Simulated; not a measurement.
# NTi2I2, PBE: a self-consistent calculation at fixed positions

Program: an electronic-structure code (development build), plane waves with its own PAW datasets. The cell is a crystal's, with a point defect. It was generated, and needn't be a real material.

## Input

Lengths are in Å, energies in eV and positions fractional. Keys for the starting density, mixing and convergence are left out.

```yaml
crystal:
  lattice:
    - [3.939457, 0.012642, -0.060353]
    - [0.011276, 3.468757, -0.014468]
    - [-0.137139, -0.03686, 8.78975]
  atoms:
    - { symbol: "N", position: [0.54976, 0.487104, 0.025608] }
    - { symbol: Ti, position: [0.983026, 0.48936, 0.083146] }
    - { symbol: Ti, position: [0.489642, 0.993485, 0.901641] }
    - { symbol: I, position: [0.983609, 0.971876, 0.313735] }
    - { symbol: I, position: [0.499462, 0.534231, 0.667198] }
kpoints:
  mp_grid: { grid: [5, 5, 2], shift: [0.0, 0.0, 0.0] }
magnetization:
  spin_polarized: false
scf:
  occupations: { method: fermi_dirac }
  lower_state_search: "off"
hamiltonian:
  pseudopotentials: { kind: paw }
  xc: pbe
basis:
  ecutwfc: 420
```

## Result

- Free energy: -20412.6684 eV per cell, -4082.5337 eV per atom (its zero depends on the PAW datasets)
- Energy extrapolated to zero smearing: -20412.6039 eV per cell
- Valence electrons: 63
- k-points at the start of the run: 26
- Spin: not polarised

Electrons near each atom are the smooth valence density's integral over a sphere (radii in Å: N 1.02, Ti 1.40, I 1.40). The spheres may overlap, only waves up to 11 Å⁻¹ are summed, and the values aren't ionic charges.

| Atom | Electrons |
|---|---|
| N 1 | 5.03 |
| Ti 2 | 11.43 |
| Ti 3 | 11.05 |
| I 4 | 15.20 |
| I 5 | 15.20 |

Long-wave Fourier components of the smooth valence density, as its integral over the cell times exp(-iG·r), in electrons:

| h k l | d, Å | Re | Im |
|---|---|---|---|
| 0 0 1 | 8.786 | 9.44 | -0.73 |
| 0 0 2 | 4.393 | -4.01 | -2.52 |
| 1 0 0 | 3.938 | -3.89 | 2.89 |
| 1 0 -1 | 3.636 | -3.99 | 30.3 |
| 1 0 1 | 3.553 | 0.18 | -27.6 |
| 0 1 0 | 3.469 | -3.64 | 3.93 |
| 0 1 -1 | 3.235 | -2.06 | 7.74 |
| 0 1 1 | 3.217 | -3.54 | -12.4 |
| 1 0 -2 | 2.978 | -4.34 | -3.26 |
| 0 0 3 | 2.929 | 20.3 | 1.63 |
| 1 0 2 | 2.888 | -2.87 | 4.21 |
| 0 1 -2 | 2.733 | -5.66 | -30.1 |
| 0 1 2 | 2.712 | -5.99 | 24.8 |
| 1 1 0 | 2.611 | 7.49 | -1.96 |

This state isn't known to be the ground state.
